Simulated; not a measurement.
# Si2EuAu2, a composed functional: a self-consistent calculation at fixed positions

Program: an electronic-structure code (development build), plane waves with its own PAW datasets. The cell is strained, with displaced atoms. It was generated, and needn't be a real material.

## Input

Lengths are in Å, energies in eV and positions fractional. Keys for the starting density, mixing and convergence are left out.

```yaml
crystal:
  lattice:
    - [0.000924, 4.481926, -0.009068]
    - [4.50141, 0.000924, 0.003964]
    - [2.246567, 2.251946, -5.204592]
  atoms:
    - { symbol: Si, position: [0.30876, 0.380683, 0.264454] }
    - { symbol: Si, position: [0.685829, 0.6447, 0.759997] }
    - { symbol: Eu, position: [0.070631, 0.967298, 0.991783] }
    - { symbol: Au, position: [0.763034, 0.258857, 0.47239] }
    - { symbol: Au, position: [0.276041, 0.752551, 0.472169] }
kpoints:
  mp_grid: { grid: [5, 4, 4], shift: [0.5, 0.5, 0.5] }
magnetization:
  spin_polarized: false
scf:
  occupations: { method: fermi_dirac }
  lower_state_search: "off"
hamiltonian:
  pseudopotentials: { kind: paw }
  xc: { exchange: { slater: 0.72, rpw86: 0.28 }, correlation: lda }
basis:
  ecutwfc: 420
```

## Result

- Free energy: -35888.0320 eV per cell, -7177.6064 eV per atom (its zero depends on the PAW datasets)
- Energy extrapolated to zero smearing: -35887.5840 eV per cell
- Valence electrons: 63
- k-points at the start of the run: 40
- Spin: not polarised

Electrons near each atom are the smooth valence density's integral over a sphere (radii in Å: Si 1.40, Eu 1.40, Au 1.40). The spheres may overlap, only waves up to 11 Å⁻¹ are summed, and the values aren't ionic charges.

| Atom | Electrons |
|---|---|
| Si 1 | 3.65 |
| Si 2 | 3.21 |
| Eu 3 | 14.71 |
| Au 4 | 18.03 |
| Au 5 | 17.99 |

Long-wave Fourier components of the smooth valence density, as its integral over the cell times exp(-iG·r), in electrons:

| h k l | d, Å | Re | Im |
|---|---|---|---|
| 0 0 1 | 5.202 | -18.0 | -4.86 |
| 0 1 0 | 4.134 | 8.51 | 2.77 |
| 0 1 1 | 4.129 | 9.35 | 3.66 |
| 1 0 1 | 4.122 | 8.57 | -4.39 |
| 1 0 0 | 4.110 | 8.21 | -5.10 |
| 1 1 1 | 3.177 | -12.5 | -2.57 |
| 1 -1 0 | 3.175 | -14.2 | -3.72 |
| 0 1 -1 | 2.750 | 10.3 | 1.28 |
| 1 0 2 | 2.748 | 8.11 | -3.22 |
| 0 1 2 | 2.745 | 9.01 | 2.31 |
| 1 0 -1 | 2.737 | 10.0 | -4.31 |
| 1 -1 1 | 2.715 | 28.9 | -3.06 |
| 1 1 2 | 2.713 | 30.1 | 2.68 |
| 1 1 0 | 2.709 | 28.8 | -5.36 |

This state isn't known to be the ground state.
